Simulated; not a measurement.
# Hf4Si4Pd4, r2SCAN: a self-consistent calculation at fixed positions

Program: an electronic-structure code (development build), plane waves with its own PAW datasets. The cell is strained, with displaced atoms. It was generated, and needn't be a real material.

## Input

Lengths are in Å, energies in eV and positions fractional. Keys for the starting density, mixing and convergence are left out.

```yaml
crystal:
  lattice:
    - [6.521519, -0.04645, 0.030377]
    - [-0.027389, 3.889871, -0.032807]
    - [0.034978, -0.064065, 7.634658]
  atoms:
    - { symbol: Hf, position: [0.072408, 0.21472, 0.160272] }
    - { symbol: Hf, position: [0.497375, 0.736266, 0.679894] }
    - { symbol: Hf, position: [0.520655, 0.315711, 0.281639] }
    - { symbol: Hf, position: [0.970968, 0.752285, 0.788954] }
    - { symbol: Si, position: [0.762792, 0.30008, 0.623327] }
    - { symbol: Si, position: [0.74952, 0.678481, 0.170972] }
    - { symbol: Si, position: [0.248784, 0.248047, 0.875763] }
    - { symbol: Si, position: [0.254165, 0.76636, 0.324019] }
    - { symbol: Pd, position: [0.144765, 0.217205, 0.565894] }
    - { symbol: Pd, position: [0.361119, 0.714386, 0.067033] }
    - { symbol: Pd, position: [0.597639, 0.242998, 0.940639] }
    - { symbol: Pd, position: [0.887901, 0.793862, 0.457115] }
kpoints:
  mp_grid: { grid: [3, 5, 3], shift: [0.5, 0.0, 0.0] }
magnetization:
  spin_polarized: false
scf:
  occupations: { method: fermi_dirac, width: 0.0243 }
  lower_state_search: "off"
hamiltonian:
  pseudopotentials: { kind: paw }
  xc: r2scan
basis:
  ecutwfc: 500
```

## Result

- Free energy: -93436.5143 eV per cell, -7786.3762 eV per atom (its zero depends on the PAW datasets)
- Energy extrapolated to zero smearing: -93436.5134 eV per cell
- Valence electrons: 192
- k-points at the start of the run: 23
- Spin: not polarised

Electrons near each atom are the smooth valence density's integral over a sphere (radii in Å: Hf 1.40, Si 1.40, Pd 1.40). The spheres may overlap, only waves up to 11 Å⁻¹ are summed, and the values aren't ionic charges.

| Atom | Electrons |
|---|---|
| Hf 1 | 24.19 |
| Hf 2 | 23.95 |
| Hf 3 | 24.43 |
| Hf 4 | 24.06 |
| Si 5 | 3.92 |
| Si 6 | 3.88 |
| Si 7 | 4.03 |
| Si 8 | 4.30 |
| Pd 9 | 17.61 |
| Pd 10 | 18.06 |
| Pd 11 | 17.66 |
| Pd 12 | 17.76 |

Long-wave Fourier components of the smooth valence density, as the integral over the cell of the density times exp(-iG·r), in electrons:

| h k l | d, Å | Re | Im |
|---|---|---|---|
| 0 0 1 | 7.634 | 3.16 | 1.45 |
| 1 0 0 | 6.521 | -3.78 | -8.86 |
| 1 0 1 | 4.981 | -20.3 | -0.69 |
| 1 0 -1 | 4.936 | -1.27 | -13.0 |
| 0 1 0 | 3.889 | -2.27 | 1.30 |
| 0 0 2 | 3.817 | -19.3 | -20.4 |
| 0 1 -1 | 3.489 | 41.7 | -15.5 |
| 0 1 1 | 3.442 | -48.3 | -6.54 |
| 1 -1 0 | 3.361 | 28.4 | -5.72 |
| 1 1 0 | 3.320 | 8.77 | 2.91 |
| 1 0 2 | 3.307 | -22.1 | -3.43 |
| 1 0 -2 | 3.281 | 34.3 | -1.00 |
| 2 0 0 | 3.260 | 59.8 | -11.2 |
| 1 -1 1 | 3.098 | -25.8 | -7.21 |

This state isn't known to be the ground state.
